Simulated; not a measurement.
# Cs2Cu4Br6, r2SCAN with spin-orbit coupling: a self-consistent calculation at fixed positions

Program: an electronic-structure code (development build), plane waves with its own PAW datasets. The cell is strained, with displaced atoms. It was generated, and needn't be a real material.

## Input

Lengths are in Å, energies in eV and positions fractional. Keys for the starting density, mixing and convergence are left out.

```yaml
crystal:
  lattice:
    - [4.935361, 6.204449, -0.115264]
    - [4.866325, -6.14926, -0.092766]
    - [0.12251, 0.010592, -5.991681]
  atoms:
    - { symbol: Cs, position: [0.687117, 0.335896, 0.796477] }
    - { symbol: Cs, position: [0.313449, 0.671001, 0.250113] }
    - { symbol: Cu, position: [0.834297, 0.851359, 0.944332] }
    - { symbol: Cu, position: [0.185855, 0.116653, 0.491814] }
    - { symbol: Cu, position: [0.1478, 0.177568, 0.02232] }
    - { symbol: Cu, position: [0.817444, 0.809408, 0.514536] }
    - { symbol: Br, position: [0.134766, 0.926941, 0.755123] }
    - { symbol: Br, position: [0.879808, 0.120935, 0.227196] }
    - { symbol: Br, position: [0.577641, 0.814924, 0.793314] }
    - { symbol: Br, position: [0.422778, 0.12648, 0.236223] }
    - { symbol: Br, position: [0.803841, 0.553607, 0.262961] }
    - { symbol: Br, position: [0.137085, 0.372814, 0.76182] }
kpoints:
  mp_grid: { grid: [3, 3, 3], shift: [0.5, 0.0, 0.5] }
magnetization:
  noncollinear: true
  spin_orbit: true
scf:
  occupations: { method: fermi_dirac, width: 0.1144 }
hamiltonian:
  pseudopotentials: { kind: paw_fr }
  xc: r2scan
basis:
  ecutwfc: 500
```

## Result

- Free energy: -54610.4829 eV per cell, -4550.8736 eV per atom (its zero depends on the PAW datasets)
- Energy extrapolated to zero smearing: -54610.4829 eV per cell
- Valence electrons: 136
- k-points at the start of the run: 14
- Spin: spinor wavefunctions, with every site's spin moment under 0.01 μB

Electrons near each atom are the smooth valence density's integral over a sphere (radii in Å: Cs 1.40, Cu 1.40, Br 1.40). The spheres may overlap, only waves up to 11 Å⁻¹ are summed, and the values aren't ionic charges.

| Atom | Electrons |
|---|---|
| Cs 1 | 6.68 |
| Cs 2 | 6.67 |
| Cu 3 | 18.46 |
| Cu 4 | 18.67 |
| Cu 5 | 18.70 |
| Cu 6 | 18.21 |
| Br 7 | 6.38 |
| Br 8 | 6.13 |
| Br 9 | 6.24 |
| Br 10 | 6.15 |
| Br 11 | 6.10 |
| Br 12 | 6.28 |

Long-wave Fourier components of the smooth valence density, as its integral over the cell times exp(-iG·r), in electrons:

| h k l | d, Å | Re | Im |
|---|---|---|---|
| 1 0 0 | 7.717 | 32.6 | 1.78 |
| 0 1 0 | 7.634 | 38.0 | 0.48 |
| 1 -1 0 | 6.176 | 61.5 | -2.93 |
| 0 0 1 | 5.988 | 3.70 | 3.84 |
| 1 1 0 | 4.897 | -27.9 | -10.9 |
| 1 0 1 | 4.812 | -5.06 | 5.50 |
| 0 1 1 | 4.783 | -8.80 | -5.23 |
| 1 0 -1 | 4.653 | 11.0 | -1.33 |
| 0 1 -1 | 4.643 | 6.62 | -10.6 |
| 1 -1 1 | 4.306 | -2.42 | 20.8 |
| 1 -1 -1 | 4.292 | 1.14 | 5.99 |
| 1 1 1 | 3.871 | -2.26 | -0.22 |
| 2 0 0 | 3.858 | -39.7 | -2.41 |
| 0 2 0 | 3.817 | -26.0 | -2.65 |

This state isn't known to be the ground state.
